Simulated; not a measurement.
# In4Ni2S8, PBE: a self-consistent calculation at fixed positions

Program: an electronic-structure code (development build), plane waves with its own PAW datasets. The cell is strained, with displaced atoms. It was generated, and needn't be a real material.

## Input

Lengths are in Å, energies in eV and positions fractional. Keys for the starting density, mixing and convergence are left out.

```yaml
crystal:
  lattice:
    - [0.022147, 5.257271, 5.267046]
    - [5.278319, 0.012072, 5.277121]
    - [5.272405, 5.261432, 0.017986]
  atoms:
    - { symbol: In, position: [0.62237, 0.627805, 0.623927] }
    - { symbol: In, position: [0.135751, 0.618703, 0.621952] }
    - { symbol: In, position: [0.618351, 0.625965, 0.128076] }
    - { symbol: In, position: [0.617709, 0.112717, 0.639285] }
    - { symbol: Ni, position: [0.9904, 0.008114, 0.999535] }
    - { symbol: Ni, position: [0.253589, 0.248101, 0.258615] }
    - { symbol: S, position: [0.38372, 0.395783, 0.377878] }
    - { symbol: S, position: [0.396687, 0.869146, 0.865695] }
    - { symbol: S, position: [0.390492, 0.38483, 0.832872] }
    - { symbol: S, position: [0.8617, 0.408288, 0.864636] }
    - { symbol: S, position: [0.850347, 0.389238, 0.383339] }
    - { symbol: S, position: [0.878461, 0.856038, 0.867542] }
    - { symbol: S, position: [0.391872, 0.843142, 0.381316] }
    - { symbol: S, position: [0.86064, 0.862332, 0.405074] }
kpoints:
  mp_grid: { grid: [3, 3, 3], shift: [0.5, 0.5, 0.0] }
magnetization:
  spin_polarized: false
scf:
  occupations: { method: methfessel_paxton, width: 0.0219 }
  lower_state_search: "off"
hamiltonian:
  pseudopotentials: { kind: paw }
  xc: pbe
basis:
  ecutwfc: 420
```

## Result

- Free energy: -41290.2283 eV per cell, -2949.3020 eV per atom (its zero depends on the PAW datasets)
- Energy extrapolated to zero smearing: -41290.2281 eV per cell
- Valence electrons: 136
- k-points at the start of the run: 14
- Spin: not polarised

Electrons near each atom are the smooth valence density's integral over a sphere (radii in Å: In 1.40, Ni 1.38, S 1.32). The spheres may overlap, only waves up to 11 Å⁻¹ are summed, and the values aren't ionic charges.

| Atom | Electrons |
|---|---|
| In 1 | 11.65 |
| In 2 | 11.64 |
| In 3 | 11.64 |
| In 4 | 11.59 |
| Ni 5 | 17.20 |
| Ni 6 | 17.14 |
| S 7 | 5.44 |
| S 8 | 5.41 |
| S 9 | 5.43 |
| S 10 | 5.39 |
| S 11 | 5.34 |
| S 12 | 5.37 |
| S 13 | 5.43 |
| S 14 | 5.37 |

Long-wave Fourier components of the smooth valence density, as its integral over the cell times exp(-iG·r), in electrons:

| h k l | d, Å | Re | Im |
|---|---|---|---|
| 1 1 1 | 6.094 | 0.09 | -1.29 |
| 0 1 0 | 6.075 | -1.56 | 1.87 |
| 0 0 1 | 6.066 | -2.13 | 1.83 |
| 1 0 0 | 6.060 | -3.13 | 1.11 |
| 0 1 1 | 5.264 | 1.54 | -0.02 |
| 1 1 0 | 5.263 | -0.58 | 0.10 |
| 1 0 1 | 5.253 | 0.70 | 2.26 |
| 1 2 1 | 3.732 | 30.1 | -1.49 |
| 1 1 2 | 3.724 | 29.8 | -2.48 |
| 2 1 1 | 3.721 | 29.6 | 2.18 |
| 0 1 -1 | 3.715 | 30.0 | -1.48 |
| 1 -1 0 | 3.713 | 29.8 | 2.58 |
| 1 0 -1 | 3.712 | 29.9 | 2.53 |
| 1 2 2 | 3.182 | 22.4 | -25.0 |

This state isn't known to be the ground state.
